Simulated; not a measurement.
# BrAg, PBE with spin-orbit coupling: a self-consistent calculation at fixed positions

Program: an electronic-structure code (development build), plane waves with its own PAW datasets. The cell matches entry 1509151 of the Crystallography Open Database, at 0.984 times its volume per atom.

## Input

Lengths are in Å, energies in eV and positions fractional. Keys for the starting density, mixing and convergence are left out.

```yaml
crystal:
  lattice:
    - [0.0, 2.85452846, 2.85452846]
    - [2.85452846, 0.0, 2.85452846]
    - [2.85452846, 2.85452846, 0.0]
  atoms:
    - { symbol: Br, position: [0.5, 0.5, 0.5] }
    - { symbol: Ag, position: [0.0, 0.0, 0.0] }
kpoints:
  mp_grid: { grid: [6, 6, 6], shift: [0.0, 0.0, 0.0] }
magnetization:
  noncollinear: true
  spin_orbit: true
scf:
  occupations: { method: fermi_dirac }
hamiltonian:
  pseudopotentials: { kind: paw_fr }
  xc: pbe
basis:
  ecutwfc: 420
```

## Result

- Free energy: -10377.0380 eV per cell, -5188.5190 eV per atom (its zero depends on the PAW datasets)
- Energy extrapolated to zero smearing: -10377.0373 eV per cell
- Valence electrons: 26
- k-points at the start of the run: 16
- Spin: spinor wavefunctions, with every site's spin moment under 0.01 μB

Electrons near each atom are the smooth valence density's integral over a sphere (radii in Å: Br 1.40, Ag 1.40). The spheres may overlap, only waves up to 11 Å⁻¹ are summed, and the values aren't ionic charges.

| Atom | Electrons |
|---|---|
| Br 1 | 6.09 |
| Ag 2 | 17.90 |

Long-wave Fourier components of the smooth valence density, as its integral over the cell times exp(-iG·r), in electrons:

| h k l | d, Å | Re | Im |
|---|---|---|---|
| 0 0 1 | 3.296 | 10.1 | 0.00 |
| 0 1 0 | 3.296 | 10.1 | 0.00 |
| 1 0 0 | 3.296 | 10.1 | 0.00 |
| 1 1 1 | 3.296 | 10.1 | 0.00 |
| 0 1 1 | 2.854 | 14.8 | 0.00 |
| 1 0 1 | 2.854 | 14.8 | 0.00 |
| 1 1 0 | 2.854 | 14.8 | 0.00 |
| 0 1 -1 | 2.018 | 9.35 | 0.00 |
| 1 0 -1 | 2.018 | 9.35 | 0.00 |
| 1 1 2 | 2.018 | 9.35 | 0.00 |
| 1 -1 0 | 2.018 | 9.35 | 0.00 |
| 1 2 1 | 2.018 | 9.35 | 0.00 |
| 2 1 1 | 2.018 | 9.35 | 0.00 |
| 0 1 2 | 1.721 | 6.51 | 0.00 |

This state isn't known to be the ground state.
